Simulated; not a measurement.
# Ni3SiCe, r2SCAN: a self-consistent calculation at fixed positions

Program: an electronic-structure code (development build), plane waves with its own PAW datasets. The cell is a known structure type with other elements put in, at an estimated volume. It was generated, and needn't be a real material.

## Input

Lengths are in Å, energies in eV and positions fractional. Keys for the starting density, mixing and convergence are left out.

```yaml
crystal:
  lattice:
    - [3.941928, 0.0, 0.0]
    - [0.0, 3.941928, 0.0]
    - [0.0, 0.0, 4.99637643]
  atoms:
    - { symbol: Ni, position: [0.5, 0.5, 0.1201], spin: 2.0 }
    - { symbol: Si, position: [0.5, 0.5, 0.68], spin: 0.0 }
    - { symbol: Ni, position: [0.0, 0.5, 0.5209], spin: -2.0 }
    - { symbol: Ni, position: [0.5, 0.0, 0.5209], spin: 2.0 }
    - { symbol: Ce, position: [0.0, 0.0, 0.0], spin: -1.0 }
kpoints:
  mp_grid: { grid: [5, 5, 4], shift: [0.0, 0.0, 0.0] }
magnetization:
  spin_polarized: true
scf:
  occupations: { method: cold, width: 0.2642 }
hamiltonian:
  pseudopotentials: { kind: paw }
  xc: r2scan
basis:
  ecutwfc: 500
```

## Result

- Free energy: -24766.3436 eV per cell, -4953.2687 eV per atom (its zero depends on the PAW datasets)
- Energy extrapolated to zero smearing: -24766.3339 eV per cell
- Valence electrons: 70
- k-points at the start of the run: 27
- Spin: collinear
- Total spin moment of the cell: about -0.7 μB

Electrons near each atom are the smooth valence density's integral over a sphere (radii in Å: Ni 1.38, Si 1.40, Ce 1.40). The spheres may overlap, only waves up to 11 Å⁻¹ are summed, and the values aren't ionic charges. The spin moments are the program's own, from other spheres that don't overlap.

| Atom | Electrons | Spin moment, μB |
|---|---|---|
| Ni 1 | 17.82 | 0.04 |
| Si 2 | 4.54 | 0.00 |
| Ni 3 | 17.92 | 0.06 |
| Ni 4 | 17.92 | 0.06 |
| Ce 5 | 9.32 | -0.73 |

Long-wave Fourier components of the smooth valence density, as its integral over the cell times exp(-iG·r), in electrons:

| h k l | d, Å | Re | Im |
|---|---|---|---|
| 0 0 1 | 4.996 | -13.2 | -4.41 |
| 0 1 0 | 3.942 | -10.5 | 0.00 |
| 1 0 0 | 3.942 | -10.5 | 0.00 |
| 0 1 1 | 3.095 | -4.86 | 8.37 |
| 0 1 -1 | 3.095 | -4.86 | -8.37 |
| 1 0 1 | 3.095 | -4.86 | 8.37 |
| 1 0 -1 | 3.095 | -4.86 | -8.37 |
| 1 1 0 | 2.787 | -8.31 | 0.00 |
| 1 -1 0 | 2.787 | -8.31 | 0.00 |
| 0 0 2 | 2.498 | 27.4 | -19.2 |
| 1 1 1 | 2.434 | 35.6 | -11.1 |
| 1 1 -1 | 2.434 | 35.6 | 11.1 |
| 1 -1 1 | 2.434 | 35.6 | -11.1 |
| 1 -1 -1 | 2.434 | 35.6 | 11.1 |

This state isn't known to be the ground state. An open f shell has many self-consistent states, and a run often ends in a higher one.
